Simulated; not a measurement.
# In2Si2O7, r2SCAN: a self-consistent calculation at fixed positions

Program: an electronic-structure code (development build), plane waves with its own PAW datasets. The cell is a slab in vacuum. It was generated, and needn't be a real material.

## Input

Lengths are in Å, energies in eV and positions fractional. Keys for the starting density, mixing and convergence are left out.

```yaml
crystal:
  lattice:
    - [5.469756, 0.0, 0.0]
    - [1.699696, -6.382052, 0.0]
    - [0.0, 0.0, 20.06109543]
  atoms:
    - { symbol: In, position: [0.288166, 0.364434, 0.42471837] }
    - { symbol: In, position: [0.653192, 0.018937, 0.54074934] }
    - { symbol: Si, position: [0.214042, 0.872524, 0.44938571] }
    - { symbol: Si, position: [0.750698, 0.493256, 0.5198647] }
    - { symbol: O, position: [0.946751, 0.409701, 0.57629432] }
    - { symbol: O, position: [0.381477, 0.646361, 0.42370568] }
    - { symbol: O, position: [0.572356, 0.720872, 0.54669871] }
    - { symbol: O, position: [0.364967, 0.054382, 0.45805468] }
    - { symbol: O, position: [0.905457, 0.503322, 0.45297977] }
    - { symbol: O, position: [0.572497, 0.320642, 0.5090978] }
    - { symbol: O, position: [0.043306, 0.865412, 0.51306226] }
kpoints:
  mp_grid: { grid: [4, 3, 1], shift: [0.5, 0.0, 0.0] }
magnetization:
  spin_polarized: false
scf:
  occupations: { method: fermi_dirac }
  lower_state_search: "off"
hamiltonian:
  pseudopotentials: { kind: paw }
  xc: r2scan
efield:
  axis: 3
  dipole_correction: true
  amplitude: -0.025
basis:
  ecutwfc: 500
```

## Result

- Free energy: -16480.8817 eV per cell, -1498.2620 eV per atom (its zero depends on the PAW datasets)
- Energy extrapolated to zero smearing: -16480.8032 eV per cell
- Valence electrons: 76
- k-points at the start of the run: 6
- Spin: not polarised

Electrons near each atom are the smooth valence density's integral over a sphere (radii in Å: In 1.40, Si 1.40, O 0.95). The spheres may overlap, only waves up to 11 Å⁻¹ are summed, and the values aren't ionic charges.

| Atom | Electrons |
|---|---|
| In 1 | 11.44 |
| In 2 | 11.35 |
| Si 3 | 6.12 |
| Si 4 | 7.29 |
| O 5 | 5.72 |
| O 6 | 5.79 |
| O 7 | 5.75 |
| O 8 | 5.84 |
| O 9 | 5.82 |
| O 10 | 5.82 |
| O 11 | 5.77 |

Long-wave Fourier components of the smooth valence density, as its integral over the cell times exp(-iG·r), in electrons:

| h k l | d, Å | Re | Im |
|---|---|---|---|
| 0 0 1 | 20.061 | -71.0 | -3.90 |
| 0 0 2 | 10.030 | 57.2 | 6.28 |
| 0 0 3 | 6.687 | -38.3 | -6.26 |
| 0 1 0 | 6.382 | -6.06 | -3.12 |
| 0 1 1 | 6.082 | 3.20 | 7.10 |
| 0 1 -1 | 6.082 | 5.85 | -1.81 |
| 0 1 2 | 5.385 | 2.08 | -9.42 |
| 0 1 -2 | 5.385 | -3.00 | 6.66 |
| 1 0 0 | 5.285 | -10.1 | -1.06 |
| 1 0 1 | 5.111 | -1.34 | 2.28 |
| 1 0 -1 | 5.111 | 20.5 | -2.23 |
| 0 0 4 | 5.015 | 18.6 | 3.86 |
| 1 1 0 | 4.709 | -8.56 | 3.50 |
| 1 0 2 | 4.676 | 11.2 | -0.79 |

This state isn't known to be the ground state.
